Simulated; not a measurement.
# Ni4Si2O8, PBE: a self-consistent calculation at fixed positions

Program: an electronic-structure code (development build), plane waves with its own PAW datasets. The cell matches entry 9005820 of the Crystallography Open Database, at 1.027 times its volume per atom.

## Input

Lengths are in Å, energies in eV and positions fractional. Keys for the starting density, mixing and convergence are left out.

```yaml
crystal:
  lattice:
    - [0.0, 4.07905931, 4.07905931]
    - [4.07905931, 0.0, 4.07905931]
    - [4.07905931, 4.07905931, 0.0]
  atoms:
    - { symbol: Ni, position: [0.625, 0.625, 0.625] }
    - { symbol: Ni, position: [0.125, 0.625, 0.625] }
    - { symbol: Ni, position: [0.625, 0.625, 0.125] }
    - { symbol: Ni, position: [0.625, 0.125, 0.625] }
    - { symbol: Si, position: [0.0, 0.0, 0.0] }
    - { symbol: Si, position: [0.25, 0.25, 0.25] }
    - { symbol: O, position: [0.3685, 0.3685, 0.3685] }
    - { symbol: O, position: [0.3555, 0.8815, 0.8815] }
    - { symbol: O, position: [0.3685, 0.3685, 0.8945] }
    - { symbol: O, position: [0.8815, 0.3555, 0.8815] }
    - { symbol: O, position: [0.8945, 0.3685, 0.3685] }
    - { symbol: O, position: [0.8815, 0.8815, 0.8815] }
    - { symbol: O, position: [0.3685, 0.8945, 0.3685] }
    - { symbol: O, position: [0.8815, 0.8815, 0.3555] }
kpoints:
  mp_grid: { grid: [4, 4, 4], shift: [0.0, 0.0, 0.0] }
magnetization:
  spin_polarized: true
scf:
  occupations: { method: fermi_dirac, width: 0.0177 }
hamiltonian:
  pseudopotentials: { kind: paw }
  xc: pbe
basis:
  ecutwfc: 420
```

## Result

- Free energy: -29171.1625 eV per cell, -2083.6545 eV per atom (its zero depends on the PAW datasets)
- Energy extrapolated to zero smearing: -29171.1625 eV per cell
- Valence electrons: 128
- k-points at the start of the run: 8
- Spin: collinear
- Total spin moment of the cell: about 8.0 μB

Electrons near each atom are the smooth valence density's integral over a sphere (radii in Å: Ni 1.38, Si 1.40, O 0.95). The spheres may overlap, only waves up to 11 Å⁻¹ are summed, and the values aren't ionic charges. The spin moments are the program's own, from other spheres that don't overlap.

| Atom | Electrons | Spin moment, μB |
|---|---|---|
| Ni 1 | 17.52 | 1.57 |
| Ni 2 | 17.52 | 1.57 |
| Ni 3 | 17.52 | 1.57 |
| Ni 4 | 17.52 | 1.57 |
| Si 5 | 6.45 | 0.01 |
| Si 6 | 6.45 | 0.01 |
| O 7 | 5.82 | 0.16 |
| O 8 | 5.82 | 0.16 |
| O 9 | 5.82 | 0.16 |
| O 10 | 5.82 | 0.16 |
| O 11 | 5.82 | 0.16 |
| O 12 | 5.82 | 0.16 |
| O 13 | 5.82 | 0.16 |
| O 14 | 5.82 | 0.16 |

Long-wave Fourier components of the smooth valence density, as its integral over the cell times exp(-iG·r), in electrons:

| h k l | d, Å | Re | Im |
|---|---|---|---|
| 0 0 1 | 4.710 | -18.2 | 18.2 |
| 0 1 0 | 4.710 | -18.2 | 18.2 |
| 1 0 0 | 4.710 | -18.2 | 18.2 |
| 1 1 1 | 4.710 | -18.2 | -18.2 |
| 0 1 -1 | 2.884 | 1.77 | 0.00 |
| 1 0 -1 | 2.884 | 1.77 | 0.00 |
| 1 1 2 | 2.884 | 1.77 | 0.00 |
| 1 2 1 | 2.884 | 1.77 | 0.00 |
| 1 -1 0 | 2.884 | 1.77 | 0.00 |
| 2 1 1 | 2.884 | 1.77 | 0.00 |
| 0 1 2 | 2.460 | 18.1 | 18.1 |
| 0 2 1 | 2.460 | 18.1 | 18.1 |
| 1 0 2 | 2.460 | 18.1 | 18.1 |
| 1 1 -1 | 2.460 | 18.1 | -18.1 |

This state isn't known to be the ground state.
